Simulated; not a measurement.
# Rb2Ag6Se4, PBEsol with spin-orbit coupling: a self-consistent calculation at fixed positions

Program: an electronic-structure code (development build), plane waves with its own PAW datasets. The cell is a known structure type with other elements put in, at an estimated volume. It was generated, and needn't be a real material.

## Input

Lengths are in Å, energies in eV and positions fractional. Keys for the starting density, mixing and convergence are left out.

```yaml
crystal:
  lattice:
    - [0.0, 4.45465, 0.0]
    - [8.396728, -2.227325, 0.0]
    - [3.508149, 0.0, -8.423641]
  atoms:
    - { symbol: Rb, position: [0.1369, 0.2738, 0.9542] }
    - { symbol: Rb, position: [0.8631, 0.7262, 0.0458] }
    - { symbol: Ag, position: [0.5903, 0.1806, 0.3615] }
    - { symbol: Ag, position: [0.4097, 0.8194, 0.6385] }
    - { symbol: Se, position: [0.522, 0.044, 0.7704] }
    - { symbol: Se, position: [0.478, 0.956, 0.2296] }
    - { symbol: Ag, position: [0.0566, 0.1132, 0.6005] }
    - { symbol: Ag, position: [0.9434, 0.8868, 0.3995] }
    - { symbol: Se, position: [0.1945, 0.389, 0.3152] }
    - { symbol: Se, position: [0.8055, 0.611, 0.6848] }
    - { symbol: Ag, position: [0.6891, 0.3782, 0.5585] }
    - { symbol: Ag, position: [0.3109, 0.6218, 0.4415] }
kpoints:
  mp_grid: { grid: [4, 3, 2], shift: [0.0, 0.0, 0.0] }
magnetization:
  noncollinear: true
  spin_orbit: true
scf:
  occupations: { method: fermi_dirac }
hamiltonian:
  pseudopotentials: { kind: paw_fr }
  xc: pbesol
basis:
  ecutwfc: 420
```

## Result

- Free energy: -73284.3210 eV per cell, -6107.0268 eV per atom (its zero depends on the PAW datasets)
- Energy extrapolated to zero smearing: -73284.3065 eV per cell
- Valence electrons: 196
- k-points at the start of the run: 14
- Spin: spinor wavefunctions, with every site's spin moment under 0.01 μB

Electrons near each atom are the smooth valence density's integral over a sphere (radii in Å: Rb 1.40, Ag 1.40, Se 1.40). The spheres may overlap, only waves up to 11 Å⁻¹ are summed, and the values aren't ionic charges.

| Atom | Electrons |
|---|---|
| Rb 1 | 7.45 |
| Rb 2 | 7.45 |
| Ag 3 | 18.02 |
| Ag 4 | 18.02 |
| Se 5 | 15.01 |
| Se 6 | 15.01 |
| Ag 7 | 18.03 |
| Ag 8 | 18.03 |
| Se 9 | 14.94 |
| Se 10 | 14.94 |
| Ag 11 | 18.02 |
| Ag 12 | 18.02 |

Long-wave Fourier components of the smooth valence density, as its integral over the cell times exp(-iG·r), in electrons:

| h k l | d, Å | Re | Im |
|---|---|---|---|
| 0 0 1 | 8.424 | -78.6 | 0.00 |
| 0 1 0 | 7.751 | 19.9 | 0.00 |
| 0 1 1 | 7.262 | -4.06 | 0.00 |
| 0 1 -1 | 4.850 | 10.2 | 0.00 |
| 0 1 2 | 4.496 | -9.27 | 0.00 |
| 1 0 0 | 4.281 | -17.9 | 0.00 |
| 1 -1 0 | 4.281 | -17.9 | 0.00 |
| 0 0 2 | 4.212 | -6.66 | 0.00 |
| 0 2 1 | 4.184 | 23.2 | 0.00 |
| 1 0 1 | 3.992 | -10.3 | 0.00 |
| 1 -1 -1 | 3.992 | -10.3 | 0.00 |
| 0 2 0 | 3.876 | 2.07 | 0.00 |
| 1 0 -1 | 3.663 | 18.0 | 0.00 |
| 1 -1 1 | 3.663 | 18.0 | 0.00 |

This state isn't known to be the ground state.
